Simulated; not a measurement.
# Sc, a composed functional: a self-consistent calculation at fixed positions

Program: an electronic-structure code (development build), plane waves with its own PAW datasets. The cell is a known structure type with other elements put in, then strained and with its atoms displaced. It was generated, and needn't be a real material.

## Input

Lengths are in Å, energies in eV and positions fractional. Keys for the starting density, mixing and convergence are left out.

```yaml
crystal:
  lattice:
    - [-1.780453, 1.798001, 1.747681]
    - [1.842648, -1.709826, 1.7217]
    - [1.785576, 1.714949, -1.659506]
  atoms:
    - { symbol: Sc, position: [0.985203, 0.98257, 0.898581] }
kpoints:
  mp_grid: { grid: [7, 7, 7], shift: [0.5, 0.5, 0.0] }
magnetization:
  spin_polarized: false
scf:
  occupations: { method: methfessel_paxton, width: 0.0526 }
  lower_state_search: "off"
hamiltonian:
  pseudopotentials: { kind: paw }
  xc: { exchange: { slater: 0.61, rpbe: 0.39 }, correlation: lda }
basis:
  ecutwfc: 420
```

## Result

- Free energy: -2117.3788 eV per cell, -2117.3788 eV per atom (its zero depends on the PAW datasets)
- Energy extrapolated to zero smearing: -2117.3789 eV per cell
- Valence electrons: 11
- k-points at the start of the run: 172
- Spin: not polarised

Electrons near each atom are the smooth valence density's integral over a sphere (radii in Å: Sc 1.40). The spheres may overlap, only waves up to 11 Å⁻¹ are summed, and the values aren't ionic charges.

| Atom | Electrons |
|---|---|
| Sc 1 | 9.63 |

Long-wave Fourier components of the smooth valence density, as its integral over the cell times exp(-iG·r), in electrons:

| h k l | d, Å | Re | Im |
|---|---|---|---|
| 0 1 0 | 2.550 | 5.38 | 0.59 |
| 1 0 0 | 2.530 | 5.35 | 0.50 |
| 0 0 1 | 2.524 | 4.30 | 3.19 |
| 1 -1 0 | 2.520 | 5.35 | -0.09 |
| 1 0 -1 | 2.462 | 4.48 | -2.71 |
| 0 1 -1 | 2.406 | 4.43 | -2.58 |
| 1 -1 -1 | 1.813 | 2.88 | -2.21 |
| 1 -1 1 | 1.755 | 2.80 | 2.00 |
| 1 1 -1 | 1.732 | 3.04 | -1.41 |
| 0 1 1 | 1.493 | 1.75 | 1.62 |
| 1 0 1 | 1.472 | 1.71 | 1.53 |
| 1 1 0 | 1.470 | 2.24 | 0.46 |
| 1 -2 0 | 1.464 | 2.23 | -0.28 |
| 2 -1 -1 | 1.456 | 1.88 | -1.18 |

This state isn't known to be the ground state.
